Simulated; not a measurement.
# Zn2Na2Se2, PBE: a self-consistent calculation at fixed positions

Program: an electronic-structure code (development build), plane waves with its own PAW datasets. The cell is a known structure type with other elements put in, then strained and with its atoms displaced. It was generated, and needn't be a real material.

## Input

Lengths are in Å, energies in eV and positions fractional. Keys for the starting density, mixing and convergence are left out.

```yaml
crystal:
  lattice:
    - [4.648334, -0.031323, 0.084169]
    - [-0.031323, 4.45032, 0.170626]
    - [0.141989, 0.287835, 7.26639]
  atoms:
    - { symbol: Zn, position: [0.796858, 0.243231, 0.508564] }
    - { symbol: Zn, position: [0.27155, 0.749348, 0.495531] }
    - { symbol: Na, position: [0.244131, 0.249764, 0.189329] }
    - { symbol: Na, position: [0.743101, 0.717427, 0.863689] }
    - { symbol: Se, position: [0.223194, 0.26614, 0.712763] }
    - { symbol: Se, position: [0.755338, 0.744407, 0.262665] }
kpoints:
  mp_grid: { grid: [4, 4, 3], shift: [0.0, 0.0, 0.5] }
magnetization:
  spin_polarized: false
scf:
  occupations: { method: fermi_dirac }
  lower_state_search: "off"
hamiltonian:
  pseudopotentials: { kind: paw }
  xc: pbe
basis:
  ecutwfc: 420
```

## Result

- Free energy: -20551.3348 eV per cell, -3425.2225 eV per atom (its zero depends on the PAW datasets)
- Energy extrapolated to zero smearing: -20551.2842 eV per cell
- Valence electrons: 74
- k-points at the start of the run: 26
- Spin: not polarised

Electrons near each atom are the smooth valence density's integral over a sphere (radii in Å: Zn 1.40, Na 1.40, Se 1.40). The spheres may overlap, only waves up to 11 Å⁻¹ are summed, and the values aren't ionic charges.

| Atom | Electrons |
|---|---|
| Zn 1 | 11.05 |
| Zn 2 | 11.05 |
| Na 3 | 8.21 |
| Na 4 | 8.18 |
| Se 5 | 14.94 |
| Se 6 | 14.89 |

Long-wave Fourier components of the smooth valence density, as its integral over the cell times exp(-iG·r), in electrons:

| h k l | d, Å | Re | Im |
|---|---|---|---|
| 0 0 1 | 7.246 | -18.3 | -1.54 |
| 1 0 0 | 4.645 | 4.25 | -0.14 |
| 0 1 0 | 4.440 | -2.92 | -0.06 |
| 1 0 1 | 3.981 | 9.67 | 5.66 |
| 0 1 1 | 3.925 | 12.4 | 1.95 |
| 1 0 -1 | 3.844 | -13.6 | 2.93 |
| 0 1 -1 | 3.660 | -13.9 | 5.64 |
| 0 0 2 | 3.623 | -10.7 | -1.90 |
| 1 -1 0 | 3.236 | 19.0 | 5.49 |
| 1 1 0 | 3.184 | -18.8 | -6.01 |
| 1 1 1 | 3.008 | -18.1 | 3.96 |
| 1 -1 -1 | 2.988 | 22.4 | -3.11 |
| 1 -1 1 | 2.922 | 16.9 | -7.07 |
| 0 1 2 | 2.921 | -16.9 | 1.90 |

This state isn't known to be the ground state.
